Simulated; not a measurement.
# Ce2Sr4, RPBE: a self-consistent calculation at fixed positions

Program: an electronic-structure code (development build), plane waves with its own PAW datasets. The cell is disordered. It was generated, and needn't be a real material.

## Input

Lengths are in Å, energies in eV and positions fractional. Keys for the starting density, mixing and convergence are left out.

```yaml
crystal:
  lattice:
    - [5.899644, -0.552482, 0.273436]
    - [-0.336991, 6.103561, 0.06613]
    - [-2.270169, 0.96948, 5.647767]
  atoms:
    - { symbol: Ce, position: [0.821072, 0.059134, 0.497304] }
    - { symbol: Ce, position: [0.431145, 0.351256, 0.560312] }
    - { symbol: Sr, position: [0.979794, 0.227655, 0.017798] }
    - { symbol: Sr, position: [0.970919, 0.57757, 0.547088] }
    - { symbol: Sr, position: [0.546104, 0.444269, 0.081425] }
    - { symbol: Sr, position: [0.319917, 0.915953, 0.921408] }
kpoints:
  mp_grid: { grid: [3, 3, 3], shift: [0.0, 0.0, 0.0] }
magnetization:
  spin_polarized: false
scf:
  occupations: { method: fermi_dirac, width: 0.0346 }
  lower_state_search: "off"
hamiltonian:
  pseudopotentials: { kind: paw }
  xc: rpbe
basis:
  ecutwfc: 420
```

## Result

- Free energy: -27367.6299 eV per cell, -4561.2717 eV per atom (its zero depends on the PAW datasets)
- Energy extrapolated to zero smearing: -27367.5956 eV per cell
- Valence electrons: 64
- k-points at the start of the run: 14
- Spin: not polarised

Electrons near each atom are the smooth valence density's integral over a sphere (radii in Å: Ce 1.40, Sr 1.40). The spheres may overlap, only waves up to 11 Å⁻¹ are summed, and the values aren't ionic charges.

| Atom | Electrons |
|---|---|
| Ce 1 | 9.52 |
| Ce 2 | 9.52 |
| Sr 3 | 8.22 |
| Sr 4 | 8.28 |
| Sr 5 | 8.30 |
| Sr 6 | 8.17 |

Long-wave Fourier components of the smooth valence density, as its integral over the cell times exp(-iG·r), in electrons:

| h k l | d, Å | Re | Im |
|---|---|---|---|
| 0 1 0 | 5.980 | -3.38 | -13.7 |
| 0 0 1 | 5.736 | -3.61 | 4.46 |
| 1 0 0 | 5.558 | 0.28 | 1.95 |
| 1 0 -1 | 4.841 | -10.0 | -8.68 |
| 0 1 1 | 4.483 | 1.17 | 2.01 |
| 1 -1 0 | 4.269 | 1.67 | -1.41 |
| 1 -1 -1 | 4.204 | -4.61 | 3.82 |
| 1 1 0 | 3.899 | 8.46 | 1.29 |
| 0 1 -1 | 3.864 | 4.98 | -2.38 |
| 1 0 1 | 3.474 | -0.20 | -5.55 |
| 1 1 -1 | 3.436 | 6.40 | -16.0 |
| 1 1 1 | 3.047 | 5.24 | -20.1 |
| 0 2 0 | 2.990 | 5.54 | 3.20 |
| 1 0 -2 | 2.965 | 0.07 | 1.07 |

This state isn't known to be the ground state.
